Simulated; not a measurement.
# Bi4Au4Nd4, PBE: a self-consistent calculation at fixed positions

Program: an electronic-structure code (development build), plane waves with its own PAW datasets. The cell is a known structure type with other elements put in, at an estimated volume. It was generated, and needn't be a real material.

## Input

Lengths are in Å, energies in eV and positions fractional. Keys for the starting density, mixing and convergence are left out.

```yaml
crystal:
  lattice:
    - [2.38189346, 4.12556072, 0.0]
    - [-2.38189346, 4.12556072, 0.0]
    - [0.0, 0.0, 18.01971121]
  atoms:
    - { symbol: Bi, position: [0.3333, 0.3334, 0.375] }
    - { symbol: Bi, position: [0.3333, 0.3334, 0.875] }
    - { symbol: Bi, position: [0.6666, 0.6667, 0.125] }
    - { symbol: Bi, position: [0.6666, 0.6667, 0.625] }
    - { symbol: Au, position: [0.0, 0.0, 0.0] }
    - { symbol: Au, position: [0.0, 0.0, 0.5] }
    - { symbol: Au, position: [0.0, 0.0, 0.25] }
    - { symbol: Au, position: [0.0, 0.0, 0.75] }
    - { symbol: Nd, position: [0.3333, 0.3334, 0.125], spin: 3.0 }
    - { symbol: Nd, position: [0.3333, 0.3334, 0.625], spin: 3.0 }
    - { symbol: Nd, position: [0.6666, 0.6667, 0.375], spin: 3.0 }
    - { symbol: Nd, position: [0.6666, 0.6667, 0.875], spin: 3.0 }
kpoints:
  mp_grid: { grid: [4, 4, 1], shift: [0.0, 0.0, 0.0] }
magnetization:
  spin_polarized: true
scf:
  occupations: { method: cold, width: 0.022 }
hamiltonian:
  pseudopotentials: { kind: paw }
  xc: pbe
basis:
  ecutwfc: 420
```

## Result

- Free energy: -131504.7843 eV per cell, -10958.7320 eV per atom (its zero depends on the PAW datasets)
- Energy extrapolated to zero smearing: -131504.7844 eV per cell
- Valence electrons: 192
- k-points at the start of the run: 10 (the crystal's symmetry wasn't imposed)
- Spin: collinear
- Total spin moment of the cell: about 13.6 μB

Electrons near each atom are the smooth valence density's integral over a sphere (radii in Å: Bi 1.40, Au 1.40, Nd 1.40). The spheres may overlap, only waves up to 11 Å⁻¹ are summed, and the values aren't ionic charges. The spin moments are the program's own, from other spheres that don't overlap.

| Atom | Electrons | Spin moment, μB |
|---|---|---|
| Bi 1 | 13.16 | 0.01 |
| Bi 2 | 13.15 | 0.00 |
| Bi 3 | 13.15 | 0.00 |
| Bi 4 | 13.16 | 0.01 |
| Au 5 | 17.67 | 0.01 |
| Au 6 | 17.67 | 0.02 |
| Au 7 | 17.67 | 0.02 |
| Au 8 | 17.67 | 0.02 |
| Nd 9 | 11.77 | 3.21 |
| Nd 10 | 11.76 | 3.19 |
| Nd 11 | 11.76 | 3.19 |
| Nd 12 | 11.77 | 3.22 |

Long-wave Fourier components of the smooth valence density, as its integral over the cell times exp(-iG·r), in electrons:

| h k l | d, Å | Re | Im |
|---|---|---|---|
| 0 0 4 | 4.505 | -22.1 | 0.00 |
| 1 1 0 | 4.126 | 19.7 | 0.00 |
| 0 1 0 | 4.126 | 19.7 | 0.01 |
| 1 0 0 | 4.126 | 19.7 | -0.01 |
| 1 0 -1 | 4.021 | 0.02 | 0.00 |
| 1 1 2 | 3.751 | -5.02 | 0.00 |
| 1 1 -2 | 3.751 | 5.03 | 0.00 |
| 0 1 2 | 3.751 | 5.03 | 0.00 |
| 0 1 -2 | 3.751 | -5.02 | 0.01 |
| 1 0 2 | 3.751 | 5.02 | 0.00 |
| 1 0 -2 | 3.751 | -5.02 | 0.00 |
| 1 1 4 | 3.042 | 77.0 | 0.00 |
| 1 1 -4 | 3.042 | 77.1 | 0.00 |
| 0 1 4 | 3.042 | 77.0 | -0.01 |

This state isn't known to be the ground state. An open f shell has many self-consistent states, and a run often ends in a higher one.
